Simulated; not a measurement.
# PbSr3O, PBE with spin-orbit coupling: a self-consistent calculation at fixed positions

Program: an electronic-structure code (development build), plane waves with its own PAW datasets. The cell is strained, with displaced atoms. It was generated, and needn't be a real material.

## Input

Lengths are in Å, energies in eV and positions fractional. Keys for the starting density, mixing and convergence are left out.

```yaml
crystal:
  lattice:
    - [5.031563, 0.021786, 0.022857]
    - [0.021786, 5.083439, -0.0113]
    - [0.022857, -0.0113, 5.031505]
  atoms:
    - { symbol: Pb, position: [0.533379, 0.492877, 0.537347] }
    - { symbol: Sr, position: [0.523331, 0.957213, 0.978864] }
    - { symbol: Sr, position: [0.996554, 0.533988, 0.0231] }
    - { symbol: Sr, position: [0.034183, 0.980899, 0.502463] }
    - { symbol: O, position: [0.005571, 0.001933, 0.99551] }
kpoints:
  mp_grid: { grid: [4, 4, 4], shift: [0.5, 0.0, 0.5] }
magnetization:
  noncollinear: true
  spin_orbit: true
scf:
  occupations: { method: fermi_dirac }
hamiltonian:
  pseudopotentials: { kind: paw_fr }
  xc: pbe
basis:
  ecutwfc: 420
```

## Result

- Free energy: -23151.2276 eV per cell, -4630.2455 eV per atom (its zero depends on the PAW datasets)
- Energy extrapolated to zero smearing: -23151.2238 eV per cell
- Valence electrons: 50
- k-points at the start of the run: 32
- Spin: spinor wavefunctions, with every site's spin moment under 0.01 μB

Electrons near each atom are the smooth valence density's integral over a sphere (radii in Å: Pb 1.40, Sr 1.40, O 0.95). The spheres may overlap, only waves up to 11 Å⁻¹ are summed, and the values aren't ionic charges.

| Atom | Electrons |
|---|---|
| Pb 1 | 12.23 |
| Sr 2 | 8.14 |
| Sr 3 | 8.15 |
| Sr 4 | 8.12 |
| O 5 | 5.66 |

Long-wave Fourier components of the smooth valence density, as the integral over the cell of the density times exp(-iG·r), in electrons:

| h k l | d, Å | Re | Im |
|---|---|---|---|
| 0 1 0 | 5.083 | 1.41 | 3.76 |
| 0 0 1 | 5.031 | 1.73 | 2.78 |
| 1 0 0 | 5.031 | 1.71 | 1.82 |
| 1 1 0 | 3.591 | 8.39 | -1.83 |
| 0 1 -1 | 3.584 | 8.07 | 2.64 |
| 1 0 1 | 3.574 | 7.62 | -3.18 |
| 0 1 1 | 3.568 | 8.12 | 1.92 |
| 1 -1 0 | 3.561 | 8.38 | -3.21 |
| 1 0 -1 | 3.542 | 8.55 | 3.41 |
| 1 1 1 | 2.928 | -15.2 | 3.61 |
| 1 -1 1 | 2.920 | -14.8 | 5.80 |
| 1 1 -1 | 2.919 | -16.1 | -0.21 |
| 1 -1 -1 | 2.893 | -14.7 | 1.94 |
| 0 2 0 | 2.542 | 20.3 | 1.70 |

This state isn't known to be the ground state.
